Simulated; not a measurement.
# Ca2Ni2Ge2H2, PBE: a self-consistent calculation at fixed positions

Program: an electronic-structure code (development build), plane waves with its own PAW datasets. The cell is a crystal's, with a point defect. It was generated, and needn't be a real material.

## Input

Lengths are in Å, energies in eV and positions fractional. Keys for the starting density, mixing and convergence are left out.

```yaml
crystal:
  lattice:
    - [4.102914, 0.065107, -0.083014]
    - [0.065107, 4.100432, 0.032129]
    - [-0.161, 0.062312, 7.875433]
  atoms:
    - { symbol: Ca, position: [0.261472, 0.249137, 0.149057] }
    - { symbol: Ni, position: [0.747591, 0.754161, 0.850162] }
    - { symbol: Ca, position: [0.752085, 0.237786, 0.494453] }
    - { symbol: Ni, position: [0.247248, 0.755156, 0.493393] }
    - { symbol: Ge, position: [0.237684, 0.245744, 0.659194] }
    - { symbol: Ge, position: [0.742921, 0.744376, 0.340052] }
    - { symbol: H, position: [0.750402, 0.255579, 0.999833] }
    - { symbol: H, position: [0.233458, 0.750884, 0.999905] }
kpoints:
  mp_grid: { grid: [5, 5, 3], shift: [0.5, 0.5, 0.0] }
magnetization:
  spin_polarized: false
scf:
  occupations: { method: fermi_dirac }
  lower_state_search: "off"
hamiltonian:
  pseudopotentials: { kind: paw }
  xc: pbe
basis:
  ecutwfc: 420
```

## Result

- Free energy: -23930.4465 eV per cell, -2991.3058 eV per atom (its zero depends on the PAW datasets)
- Energy extrapolated to zero smearing: -23930.3374 eV per cell
- Valence electrons: 86
- k-points at the start of the run: 38
- Spin: not polarised

Electrons near each atom are the smooth valence density's integral over a sphere (radii in Å: Ca 1.40, Ni 1.38, Ge 1.40, H 0.66). The spheres may overlap, only waves up to 11 Å⁻¹ are summed, and the values aren't ionic charges.

| Atom | Electrons |
|---|---|
| Ca 1 | 8.41 |
| Ni 2 | 16.85 |
| Ca 3 | 9.20 |
| Ni 4 | 17.80 |
| Ge 5 | 12.98 |
| Ge 6 | 13.22 |
| H 7 | 0.57 |
| H 8 | 0.58 |

Long-wave Fourier components of the smooth valence density, as the integral over the cell of the density times exp(-iG·r), in electrons:

| h k l | d, Å | Re | Im |
|---|---|---|---|
| 0 0 1 | 7.870 | -23.0 | 5.60 |
| 1 0 0 | 4.099 | 0.10 | 0.20 |
| 0 1 0 | 4.098 | 1.37 | 16.7 |
| 0 0 2 | 3.935 | 7.77 | 9.61 |
| 1 0 -1 | 3.698 | -1.39 | 11.7 |
| 0 1 1 | 3.660 | 0.51 | -2.56 |
| 0 1 -1 | 3.610 | -1.94 | -4.15 |
| 1 0 1 | 3.576 | -0.34 | 14.3 |
| 1 1 0 | 2.946 | -17.5 | -1.06 |
| 1 0 -2 | 2.899 | 34.7 | -9.62 |
| 0 1 2 | 2.862 | -34.8 | 5.12 |
| 1 -1 0 | 2.853 | 17.2 | 0.42 |
| 0 1 -2 | 2.815 | 35.9 | 5.41 |
| 1 0 2 | 2.782 | -33.0 | -11.2 |

This state isn't known to be the ground state. Spin polarisation was switched off, and a magnetic state may lie much lower.
